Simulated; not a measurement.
# Sb2Yb6, PBE: a self-consistent calculation at fixed positions

Program: an electronic-structure code (development build), plane waves with its own PAW datasets. The cell is a known structure type with other elements put in, then strained and with its atoms displaced. It was generated, and needn't be a real material.

## Input

Lengths are in Å, energies in eV and positions fractional. Keys for the starting density, mixing and convergence are left out.

```yaml
crystal:
  lattice:
    - [5.459066, 0.006274, -0.004433]
    - [-2.7241, 4.727083, -0.015473]
    - [-0.007862, -0.036221, 9.693564]
  atoms:
    - { symbol: Sb, position: [0.347873, 0.66591, 0.257956] }
    - { symbol: Sb, position: [0.72187, 0.34073, 0.737179] }
    - { symbol: Yb, position: [0.005174, 0.934314, 0.237149] }
    - { symbol: Yb, position: [0.948499, 0.992836, 0.739152] }
    - { symbol: Yb, position: [0.360819, 0.726036, 0.581947] }
    - { symbol: Yb, position: [0.637463, 0.27901, 0.066888] }
    - { symbol: Yb, position: [0.290839, 0.613194, 0.903076] }
    - { symbol: Yb, position: [0.698606, 0.364446, 0.39298] }
kpoints:
  mp_grid: { grid: [4, 4, 2], shift: [0.5, 0.5, 0.0] }
magnetization:
  spin_polarized: false
scf:
  occupations: { method: fermi_dirac }
  lower_state_search: "off"
hamiltonian:
  pseudopotentials: { kind: paw }
  xc: pbe
basis:
  ecutwfc: 420
```

## Result

- Free energy: -95741.1511 eV per cell, -11967.6439 eV per atom (its zero depends on the PAW datasets)
- Energy extrapolated to zero smearing: -95740.9247 eV per cell
- Valence electrons: 174
- k-points at the start of the run: 16
- Spin: not polarised

Electrons near each atom are the smooth valence density's integral over a sphere (radii in Å: Sb 1.40, Yb 1.40). The spheres may overlap, only waves up to 11 Å⁻¹ are summed, and the values aren't ionic charges.

| Atom | Electrons |
|---|---|
| Sb 1 | 13.19 |
| Sb 2 | 13.25 |
| Yb 3 | 22.08 |
| Yb 4 | 22.13 |
| Yb 5 | 22.08 |
| Yb 6 | 22.05 |
| Yb 7 | 22.06 |
| Yb 8 | 22.06 |

Long-wave Fourier components of the smooth valence density, as its integral over the cell times exp(-iG·r), in electrons:

| h k l | d, Å | Re | Im |
|---|---|---|---|
| 0 0 1 | 9.693 | 0.29 | 0.77 |
| 0 0 2 | 4.847 | -28.3 | -0.41 |
| 1 0 0 | 4.733 | -7.07 | 7.25 |
| 0 1 0 | 4.730 | -8.90 | 7.39 |
| 1 -1 0 | 4.724 | -21.0 | -0.25 |
| 0 1 -1 | 4.264 | 5.53 | -12.3 |
| 1 0 -1 | 4.262 | -7.47 | -7.87 |
| 1 -1 1 | 4.250 | -27.7 | -2.52 |
| 1 0 1 | 4.245 | 9.29 | -0.69 |
| 1 -1 -1 | 4.242 | 31.2 | 2.61 |
| 0 1 1 | 4.239 | -9.22 | -10.6 |
| 0 1 -2 | 3.398 | -36.8 | 14.1 |
| 1 0 -2 | 3.395 | -43.6 | -9.98 |
| 1 -1 2 | 3.387 | -40.4 | -1.64 |

This state isn't known to be the ground state.
